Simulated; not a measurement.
# Na2C4Be2N4, PBE: a self-consistent calculation at fixed positions

Program: an electronic-structure code (development build), plane waves with its own PAW datasets. The cell is disordered. It was generated, and needn't be a real material.

## Input

Lengths are in Å, energies in eV and positions fractional. Keys for the starting density, mixing and convergence are left out.

```yaml
crystal:
  lattice:
    - [5.601295, 0.444687, 0.402243]
    - [-0.279967, 5.932463, 0.010453]
    - [-0.455766, 0.460855, 5.692258]
  atoms:
    - { symbol: Na, position: [0.739137, 0.805086, 0.583653] }
    - { symbol: Na, position: [0.750492, 0.283099, 0.8692] }
    - { symbol: C, position: [0.251218, 0.713033, 0.590015] }
    - { symbol: C, position: [0.463887, 0.706026, 0.057018] }
    - { symbol: C, position: [0.264082, 0.380332, 0.757669] }
    - { symbol: C, position: [0.482931, 0.091325, 0.245339] }
    - { symbol: Be, position: [0.07998, 0.611281, 0.018772] }
    - { symbol: Be, position: [0.228191, 0.025262, 0.930169] }
    - { symbol: "N", position: [0.319437, 0.445436, 0.316581] }
    - { symbol: "N", position: [0.788439, 0.860293, 0.1008] }
    - { symbol: "N", position: [0.932245, 0.428179, 0.37232] }
    - { symbol: "N", position: [0.113827, 0.880167, 0.280782] }
kpoints:
  mp_grid: { grid: [3, 3, 3], shift: [0.5, 0.5, 0.0] }
magnetization:
  spin_polarized: false
scf:
  occupations: { method: fermi_dirac }
  lower_state_search: "off"
hamiltonian:
  pseudopotentials: { kind: paw }
  xc: pbe
basis:
  ecutwfc: 420
```

## Result

- Free energy: -5664.4069 eV per cell, -472.0339 eV per atom (its zero depends on the PAW datasets)
- Energy extrapolated to zero smearing: -5664.2632 eV per cell
- Valence electrons: 58
- k-points at the start of the run: 14
- Spin: not polarised

Electrons near each atom are the smooth valence density's integral over a sphere (radii in Å: Na 1.40, C 1.06, Be 1.31, N 1.02). The spheres may overlap, only waves up to 11 Å⁻¹ are summed, and the values aren't ionic charges.

| Atom | Electrons |
|---|---|
| Na 1 | 8.19 |
| Na 2 | 8.19 |
| C 3 | 3.01 |
| C 4 | 3.04 |
| C 5 | 3.09 |
| C 6 | 2.97 |
| Be 7 | 1.38 |
| Be 8 | 1.28 |
| N 9 | 4.17 |
| N 10 | 4.29 |
| N 11 | 4.17 |
| N 12 | 4.27 |

Long-wave Fourier components of the smooth valence density, as its integral over the cell times exp(-iG·r), in electrons:

| h k l | d, Å | Re | Im |
|---|---|---|---|
| 0 1 0 | 5.914 | -2.11 | 5.76 |
| 0 0 1 | 5.708 | -0.66 | -3.57 |
| 1 0 0 | 5.630 | 0.47 | 5.37 |
| 0 1 1 | 4.296 | 6.14 | -9.22 |
| 1 1 0 | 4.145 | -1.05 | 6.38 |
| 1 0 -1 | 4.018 | 3.99 | 4.42 |
| 1 -1 0 | 4.013 | -0.89 | 4.84 |
| 1 0 1 | 3.999 | -10.1 | 1.64 |
| 0 1 -1 | 3.941 | -1.62 | -4.21 |
| 1 1 1 | 3.449 | 9.81 | 0.21 |
| 1 -1 -1 | 3.383 | -1.36 | -0.02 |
| 1 1 -1 | 3.267 | 6.66 | -4.18 |
| 1 -1 1 | 3.192 | -7.37 | -2.47 |
| 0 2 0 | 2.957 | -9.48 | 15.4 |

This state isn't known to be the ground state.
